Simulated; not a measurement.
# BaPAg2S4, PBE: a self-consistent calculation at fixed positions

Program: an electronic-structure code (development build), plane waves with its own PAW datasets. The cell is a known structure type with other elements put in, then strained and with its atoms displaced. It was generated, and needn't be a real material.

## Input

Lengths are in Å, energies in eV and positions fractional. Keys for the starting density, mixing and convergence are left out.

```yaml
crystal:
  lattice:
    - [-3.669379, 4.021852, 3.331155]
    - [3.590816, -4.083727, 3.322739]
    - [3.519462, 3.952094, -3.404432]
  atoms:
    - { symbol: Ba, position: [0.965565, 0.947383, 0.025732] }
    - { symbol: P, position: [0.443787, 0.910602, 0.464671] }
    - { symbol: Ag, position: [0.221167, 0.529297, 0.689476] }
    - { symbol: Ag, position: [0.779017, 0.481494, 0.270526] }
    - { symbol: S, position: [0.534347, 0.422697, 0.504784] }
    - { symbol: S, position: [0.846079, 0.02179, 0.470381] }
    - { symbol: S, position: [0.45454, 0.999775, 0.828858] }
    - { symbol: S, position: [0.135848, 0.553427, 0.149567] }
kpoints:
  mp_grid: { grid: [4, 4, 4], shift: [0.5, 0.0, 0.0] }
magnetization:
  spin_polarized: false
scf:
  occupations: { method: fermi_dirac, width: 0.0587 }
  lower_state_search: "off"
hamiltonian:
  pseudopotentials: { kind: paw }
  xc: pbe
basis:
  ecutwfc: 420
```

## Result

- Free energy: -25498.1223 eV per cell, -3187.2653 eV per atom (its zero depends on the PAW datasets)
- Energy extrapolated to zero smearing: -25498.0938 eV per cell
- Valence electrons: 77
- k-points at the start of the run: 32
- Spin: not polarised

Electrons near each atom are the smooth valence density's integral over a sphere (radii in Å: Ba 1.40, P 1.39, Ag 1.40, S 1.32). The spheres may overlap, only waves up to 11 Å⁻¹ are summed, and the values aren't ionic charges.

| Atom | Electrons |
|---|---|
| Ba 1 | 7.36 |
| P 2 | 4.87 |
| Ag 3 | 18.08 |
| Ag 4 | 18.10 |
| S 5 | 5.29 |
| S 6 | 5.28 |
| S 7 | 5.48 |
| S 8 | 5.54 |

Long-wave Fourier components of the smooth valence density, as its integral over the cell times exp(-iG·r), in electrons:

| h k l | d, Å | Re | Im |
|---|---|---|---|
| 1 -1 0 | 5.405 | -10.2 | 1.69 |
| 0 0 1 | 5.207 | -9.40 | -3.22 |
| 0 1 -1 | 5.155 | 13.4 | -2.87 |
| 1 0 0 | 5.059 | 5.75 | 0.30 |
| 1 0 -1 | 4.915 | -20.1 | 6.34 |
| 0 1 0 | 4.799 | -22.3 | 3.53 |
| 1 -1 1 | 3.984 | -21.9 | -6.23 |
| 1 -1 -1 | 3.553 | 24.2 | -2.76 |
| 1 1 -1 | 3.326 | 20.1 | -0.12 |
| 1 -2 1 | 3.126 | 24.7 | -9.82 |
| 2 -1 0 | 3.113 | 26.6 | 10.3 |
| 0 1 -2 | 3.077 | 22.5 | -11.2 |
| 1 0 1 | 3.008 | 27.9 | -4.26 |
| 2 -1 -1 | 2.966 | 10.4 | -4.35 |

This state isn't known to be the ground state.
